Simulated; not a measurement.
# PdBa2O6Ca, r2SCAN: a self-consistent calculation at fixed positions

Program: an electronic-structure code (development build), plane waves with its own PAW datasets. The cell is a known structure type with other elements put in, at an estimated volume. It was generated, and needn't be a real material.

## Input

Lengths are in Å, energies in eV and positions fractional. Keys for the starting density, mixing and convergence are left out.

```yaml
crystal:
  lattice:
    - [0.0, 5.84691029, 0.0]
    - [5.84691029, 0.0, 0.0]
    - [2.92345465, 2.92345465, -4.15256482]
  atoms:
    - { symbol: Pd, position: [0.0, 0.0, 0.0] }
    - { symbol: Ba, position: [0.75, 0.25, 0.5] }
    - { symbol: Ba, position: [0.25, 0.75, 0.5] }
    - { symbol: O, position: [0.257, 0.212, 0.0] }
    - { symbol: O, position: [0.212, 0.743, 0.0] }
    - { symbol: O, position: [0.743, 0.788, 0.0] }
    - { symbol: O, position: [0.788, 0.257, 0.0] }
    - { symbol: O, position: [0.231, 0.231, 0.538] }
    - { symbol: O, position: [0.769, 0.769, 0.462] }
    - { symbol: Ca, position: [0.5, 0.5, 0.0] }
kpoints:
  mp_grid: { grid: [4, 4, 4], shift: [0.0, 0.0, 0.5] }
magnetization:
  spin_polarized: false
scf:
  occupations: { method: cold, width: 0.0214 }
  lower_state_search: "off"
hamiltonian:
  pseudopotentials: { kind: paw }
  xc: r2scan
basis:
  ecutwfc: 500
```

## Result

- Free energy: -24152.0790 eV per cell, -2415.2079 eV per atom (its zero depends on the PAW datasets)
- Energy extrapolated to zero smearing: -24152.0785 eV per cell
- Valence electrons: 84
- k-points at the start of the run: 12
- Spin: not polarised

Electrons near each atom are the smooth valence density's integral over a sphere (radii in Å: Pd 1.40, Ba 1.40, O 0.95, Ca 1.40). The spheres may overlap, only waves up to 11 Å⁻¹ are summed, and the values aren't ionic charges.

| Atom | Electrons |
|---|---|
| Pd 1 | 18.27 |
| Ba 2 | 7.36 |
| Ba 3 | 7.36 |
| O 4 | 5.66 |
| O 5 | 5.66 |
| O 6 | 5.66 |
| O 7 | 5.66 |
| O 8 | 5.66 |
| O 9 | 5.66 |
| Ca 10 | 8.93 |

Long-wave Fourier components of the smooth valence density, as its integral over the cell times exp(-iG·r), in electrons:

| h k l | d, Å | Re | Im |
|---|---|---|---|
| 0 1 0 | 4.781 | 10.4 | 0.00 |
| 1 0 0 | 4.781 | 10.4 | 0.00 |
| 0 1 1 | 4.781 | 10.4 | 0.00 |
| 1 0 1 | 4.781 | 10.4 | 0.00 |
| 0 0 1 | 4.153 | 20.8 | 0.00 |
| 1 -1 0 | 4.134 | 20.2 | 0.00 |
| 1 1 1 | 4.134 | 20.2 | 0.00 |
| 1 1 0 | 2.930 | 14.3 | 0.00 |
| 1 -1 1 | 2.930 | 14.3 | 0.00 |
| 1 -1 -1 | 2.930 | 14.3 | 0.00 |
| 1 1 2 | 2.930 | 14.3 | 0.00 |
| 0 2 1 | 2.924 | 15.2 | 0.00 |
| 2 0 1 | 2.924 | 15.2 | 0.00 |
| 0 1 -1 | 2.502 | 3.61 | 0.00 |

This state isn't known to be the ground state.
